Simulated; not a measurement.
# Pd4La4, PBE: a self-consistent calculation at fixed positions

Program: an electronic-structure code (development build), plane waves with its own PAW datasets. The cell is a known structure type with other elements put in, then strained and with its atoms displaced. It was generated, and needn't be a real material.

## Input

Lengths are in Å, energies in eV and positions fractional. Keys for the starting density, mixing and convergence are left out.

```yaml
crystal:
  lattice:
    - [7.382127, -0.025163, -0.134444]
    - [-0.017011, 5.049747, -0.003117]
    - [-0.108236, -0.003712, 5.988418]
  atoms:
    - { symbol: Pd, position: [0.050703, 0.248404, 0.62885] }
    - { symbol: Pd, position: [0.449589, 0.755337, 0.13567] }
    - { symbol: Pd, position: [0.546726, 0.248801, 0.857161] }
    - { symbol: Pd, position: [0.943935, 0.763183, 0.369769] }
    - { symbol: La, position: [0.183757, 0.242686, 0.13577] }
    - { symbol: La, position: [0.321022, 0.739366, 0.649] }
    - { symbol: La, position: [0.68271, 0.22922, 0.358644] }
    - { symbol: La, position: [0.821185, 0.747212, 0.866974] }
kpoints:
  mp_grid: { grid: [3, 4, 3], shift: [0.0, 0.0, 0.5] }
magnetization:
  spin_polarized: false
scf:
  occupations: { method: fermi_dirac }
  lower_state_search: "off"
hamiltonian:
  pseudopotentials: { kind: paw }
  xc: pbe
basis:
  ecutwfc: 420
```

## Result

- Free energy: -52897.9381 eV per cell, -6612.2423 eV per atom (its zero depends on the PAW datasets)
- Energy extrapolated to zero smearing: -52897.8310 eV per cell
- Valence electrons: 116
- k-points at the start of the run: 19
- Spin: not polarised

Electrons near each atom are the smooth valence density's integral over a sphere (radii in Å: Pd 1.40, La 1.40). The spheres may overlap, only waves up to 11 Å⁻¹ are summed, and the values aren't ionic charges.

| Atom | Electrons |
|---|---|
| Pd 1 | 17.21 |
| Pd 2 | 17.21 |
| Pd 3 | 17.20 |
| Pd 4 | 17.21 |
| La 5 | 8.15 |
| La 6 | 8.16 |
| La 7 | 8.17 |
| La 8 | 8.15 |

Long-wave Fourier components of the smooth valence density, as its integral over the cell times exp(-iG·r), in electrons:

| h k l | d, Å | Re | Im |
|---|---|---|---|
| 1 0 0 | 7.378 | -0.37 | 0.14 |
| 0 0 1 | 5.985 | -0.61 | 0.52 |
| 0 1 0 | 5.050 | 2.74 | -0.01 |
| 1 0 -1 | 4.733 | -31.3 | -0.38 |
| 1 0 1 | 4.568 | -29.4 | -1.46 |
| 1 -1 0 | 4.181 | 1.46 | 1.06 |
| 1 1 0 | 4.154 | -0.25 | 0.91 |
| 0 1 -1 | 3.862 | -24.4 | 3.03 |
| 0 1 1 | 3.857 | 23.2 | -1.30 |
| 2 0 0 | 3.689 | 29.1 | 1.60 |
| 1 -1 -1 | 3.459 | -1.68 | -0.37 |
| 1 1 -1 | 3.448 | -0.85 | -1.31 |
| 1 -1 1 | 3.397 | 0.75 | -1.56 |
| 1 1 1 | 3.379 | -2.08 | -0.84 |

This state isn't known to be the ground state.
